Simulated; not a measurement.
# CrS2Li, a composed functional: a self-consistent calculation at fixed positions

Program: an electronic-structure code (development build), plane waves with its own PAW datasets. The cell matches entry 4344371 of the Crystallography Open Database, at 0.977 times its volume per atom.

## Input

Lengths are in Å, energies in eV and positions fractional. Keys for the starting density, mixing and convergence are left out.

```yaml
crystal:
  lattice:
    - [1.714371, 2.969374, 0.0]
    - [-1.714371, 2.969374, 0.0]
    - [0.0, 0.0, 5.972519]
  atoms:
    - { symbol: Cr, position: [0.0, 0.0, 0.0], spin: 3.0 }
    - { symbol: S, position: [0.3333, 0.3334, 0.2247], spin: 0.0 }
    - { symbol: S, position: [0.6667, 0.6666, 0.7753], spin: 0.0 }
    - { symbol: Li, position: [0.0, 0.0, 0.5], spin: 0.0 }
kpoints:
  mp_grid: { grid: [6, 6, 3], shift: [0, 0, 0] }
magnetization:
  spin_polarized: true
scf:
  occupations: { method: fermi_dirac }
hamiltonian:
  pseudopotentials: { kind: paw }
  xc:
    exchange: hjs_pbesol
    correlation: pbesol
    exx: { coeff: 0.272, omega: 0.188 }
basis:
  ecutwfc: 420
```

## Result

- Free energy: -5347.8275 eV per cell, -1336.9569 eV per atom (its zero depends on the PAW datasets)
- Energy extrapolated to zero smearing: -5347.8275 eV per cell
- Valence electrons: 29
- k-points at the start of the run: 34
- Spin: collinear
- Total spin moment of the cell: about 3.0 μB

Electrons near each atom are the smooth valence density's integral over a sphere (radii in Å: Cr 1.40, S 1.32, Li 1.40). The spheres may overlap, only waves up to 11 Å⁻¹ are summed, and the values aren't ionic charges. The spin moments are the program's own, from other spheres that don't overlap.

| Atom | Electrons | Spin moment, μB |
|---|---|---|
| Cr 1 | 13.47 | 2.81 |
| S 2 | 5.51 | -0.06 |
| S 3 | 5.51 | -0.06 |
| Li 4 | 2.80 | 0.00 |

Long-wave Fourier components of the smooth valence density, as its integral over the cell times exp(-iG·r), in electrons:

| h k l | d, Å | Re | Im |
|---|---|---|---|
| 0 0 1 | 5.973 | 11.4 | 0.00 |
| 0 0 2 | 2.986 | 6.11 | 0.00 |
| 0 1 0 | 2.969 | 8.47 | 0.00 |
| 1 0 0 | 2.969 | 8.48 | 0.00 |
| 1 1 0 | 2.969 | 8.48 | 0.00 |
| 0 1 1 | 2.659 | 2.91 | 0.00 |
| 0 1 -1 | 2.659 | 10.1 | 0.00 |
| 1 0 1 | 2.659 | 2.91 | 0.00 |
| 1 0 -1 | 2.659 | 10.1 | 0.00 |
| 1 1 1 | 2.659 | 10.1 | 0.00 |
| 1 1 -1 | 2.659 | 2.91 | 0.00 |
| 0 1 2 | 2.106 | 8.85 | 0.00 |
| 0 1 -2 | 2.106 | 9.97 | 0.00 |
| 1 0 2 | 2.106 | 8.85 | 0.00 |

This state isn't known to be the ground state.
